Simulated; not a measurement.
# H4Ca8N4, PBE: a self-consistent calculation at fixed positions

Program: an electronic-structure code (development build), plane waves with its own PAW datasets. The cell is a slab in vacuum. It was generated, and needn't be a real material.

## Input

Lengths are in Å, energies in eV and positions fractional. Keys for the starting density, mixing and convergence are left out.

```yaml
crystal:
  lattice:
    - [7.153068, 0.0, 0.0]
    - [3.600538, 6.252972, 0.0]
    - [0.0, 0.0, 18.787577]
  atoms:
    - { symbol: H, position: [0.262948, 0.278169, 0.276199] }
    - { symbol: H, position: [0.781061, 0.261803, 0.266401] }
    - { symbol: H, position: [0.080076, 0.140365, 0.133664] }
    - { symbol: H, position: [0.26474, 0.807956, 0.277878] }
    - { symbol: Ca, position: [0.283847, 0.347909, 0.040375] }
    - { symbol: Ca, position: [0.48495, 0.972779, 0.205315] }
    - { symbol: Ca, position: [0.480468, 0.446927, 0.180807] }
    - { symbol: Ca, position: [0.999034, 0.438704, 0.205986] }
    - { symbol: Ca, position: [0.726547, 0.316669, 0.038385] }
    - { symbol: Ca, position: [0.035621, 0.929239, 0.207003] }
    - { symbol: Ca, position: [0.353278, 0.748429, 0.027967] }
    - { symbol: Ca, position: [0.786006, 0.806014, 0.044701] }
    - { symbol: "N", position: [0.595307, 0.654711, 0.112634] }
    - { symbol: "N", position: [0.102192, 0.61907, 0.114064] }
    - { symbol: "N", position: [0.825306, 0.758968, 0.289237] }
    - { symbol: "N", position: [0.651936, 0.085236, 0.122398] }
kpoints:
  mp_grid: { grid: [3, 3, 1], shift: [0.0, 0.0, 0.0] }
magnetization:
  spin_polarized: false
scf:
  occupations: { method: fermi_dirac }
  lower_state_search: "off"
hamiltonian:
  pseudopotentials: { kind: paw }
  xc: pbe
basis:
  ecutwfc: 420
```

## Result

- Free energy: -16133.2587 eV per cell, -1008.3287 eV per atom (its zero depends on the PAW datasets)
- Energy extrapolated to zero smearing: -16133.0277 eV per cell
- Valence electrons: 104
- k-points at the start of the run: 5
- Spin: not polarised

Electrons near each atom are the smooth valence density's integral over a sphere (radii in Å: H 0.66, Ca 1.40, N 1.02). The spheres may overlap, only waves up to 11 Å⁻¹ are summed, and the values aren't ionic charges.

| Atom | Electrons |
|---|---|
| H 1 | 0.62 |
| H 2 | 0.59 |
| H 3 | 0.63 |
| H 4 | 0.63 |
| Ca 5 | 8.61 |
| Ca 6 | 8.46 |
| Ca 7 | 8.50 |
| Ca 8 | 8.47 |
| Ca 9 | 8.52 |
| Ca 10 | 8.48 |
| Ca 11 | 8.62 |
| Ca 12 | 8.64 |
| N 13 | 4.67 |
| N 14 | 4.67 |
| N 15 | 4.29 |
| N 16 | 4.65 |

Long-wave Fourier components of the smooth valence density, as the integral over the cell of the density times exp(-iG·r), in electrons:

| h k l | d, Å | Re | Im |
|---|---|---|---|
| 0 0 1 | 18.788 | 59.9 | -65.0 |
| 0 0 2 | 9.394 | -2.62 | -50.7 |
| 0 0 3 | 6.263 | -6.28 | -9.23 |
| 0 1 0 | 6.253 | -6.55 | 8.53 |
| 1 1 0 | 6.219 | -2.15 | 9.40 |
| 1 0 0 | 6.199 | -6.29 | 4.43 |
| 0 1 1 | 5.933 | -2.49 | 4.26 |
| 0 1 -1 | 5.933 | -13.2 | 2.20 |
| 1 1 1 | 5.904 | 9.03 | 10.5 |
| 1 1 -1 | 5.904 | -2.45 | 1.58 |
| 1 0 1 | 5.887 | -6.51 | 1.85 |
| 1 0 -1 | 5.887 | -12.4 | 1.90 |
| 0 1 2 | 5.205 | -6.31 | 5.43 |
| 0 1 -2 | 5.205 | -8.55 | -5.53 |

This state isn't known to be the ground state.
